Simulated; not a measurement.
# Hg2Cd2I2Se4, r2SCAN: a self-consistent calculation at fixed positions

Program: an electronic-structure code (development build), plane waves with its own PAW datasets. The cell is a known structure type with other elements put in, at an estimated volume. It was generated, and needn't be a real material.

## Input

Lengths are in Å, energies in eV and positions fractional. Keys for the starting density, mixing and convergence are left out.

```yaml
crystal:
  lattice:
    - [0.0, 4.112973, 0.0]
    - [6.700751, -2.056487, 0.0]
    - [0.153599, 0.0, -9.999666]
  atoms:
    - { symbol: Hg, position: [0.28679, 0.57358, 0.31286] }
    - { symbol: Hg, position: [0.71321, 0.42642, 0.68714] }
    - { symbol: Cd, position: [0.0, 0.0, 0.5] }
    - { symbol: Cd, position: [0.0, 0.0, 0.0] }
    - { symbol: I, position: [0.36088, 0.72176, 0.9234] }
    - { symbol: I, position: [0.63912, 0.27824, 0.0766] }
    - { symbol: Se, position: [0.92128, 0.84256, 0.25835] }
    - { symbol: Se, position: [0.07872, 0.15744, 0.74165] }
    - { symbol: Se, position: [0.35803, 0.71606, 0.55798] }
    - { symbol: Se, position: [0.64197, 0.28394, 0.44202] }
kpoints:
  mp_grid: { grid: [5, 3, 2], shift: [0.5, 0.0, 0.5] }
magnetization:
  spin_polarized: false
scf:
  occupations: { method: fermi_dirac, width: 0.0177 }
  lower_state_search: "off"
hamiltonian:
  pseudopotentials: { kind: paw }
  xc: r2scan
basis:
  ecutwfc: 500
```

## Result

- Free energy: -81161.8777 eV per cell, -8116.1878 eV per atom (its zero depends on the PAW datasets)
- Energy extrapolated to zero smearing: -81161.8691 eV per cell
- Valence electrons: 178
- k-points at the start of the run: 15
- Spin: not polarised

Electrons near each atom are the smooth valence density's integral over a sphere (radii in Å: Hg 1.40, Cd 1.40, I 1.40, Se 1.40). The spheres may overlap, only waves up to 11 Å⁻¹ are summed, and the values aren't ionic charges.

| Atom | Electrons |
|---|---|
| Hg 1 | 18.45 |
| Hg 2 | 18.45 |
| Cd 3 | 18.67 |
| Cd 4 | 18.65 |
| I 5 | 15.09 |
| I 6 | 15.09 |
| Se 7 | 14.94 |
| Se 8 | 14.94 |
| Se 9 | 14.90 |
| Se 10 | 14.90 |

Long-wave Fourier components of the smooth valence density, as its integral over the cell times exp(-iG·r), in electrons:

| h k l | d, Å | Re | Im |
|---|---|---|---|
| 0 0 1 | 10.000 | -16.4 | 0.00 |
| 0 1 0 | 6.700 | 8.81 | 0.00 |
| 0 1 1 | 5.606 | 26.9 | 0.00 |
| 0 1 -1 | 5.527 | -2.71 | 0.00 |
| 0 0 2 | 5.000 | 19.6 | 0.00 |
| 0 1 2 | 4.037 | 14.6 | 0.00 |
| 0 1 -2 | 3.978 | 45.0 | 0.00 |
| 1 -1 0 | 3.932 | 14.8 | 0.00 |
| 1 0 0 | 3.932 | 14.8 | 0.00 |
| 1 0 1 | 3.665 | 3.19 | 0.00 |
| 1 -1 -1 | 3.665 | 3.20 | 0.00 |
| 1 -1 1 | 3.654 | 1.35 | 0.00 |
| 1 0 -1 | 3.654 | 1.34 | 0.00 |
| 0 2 0 | 3.350 | -6.13 | 0.00 |

This state isn't known to be the ground state.
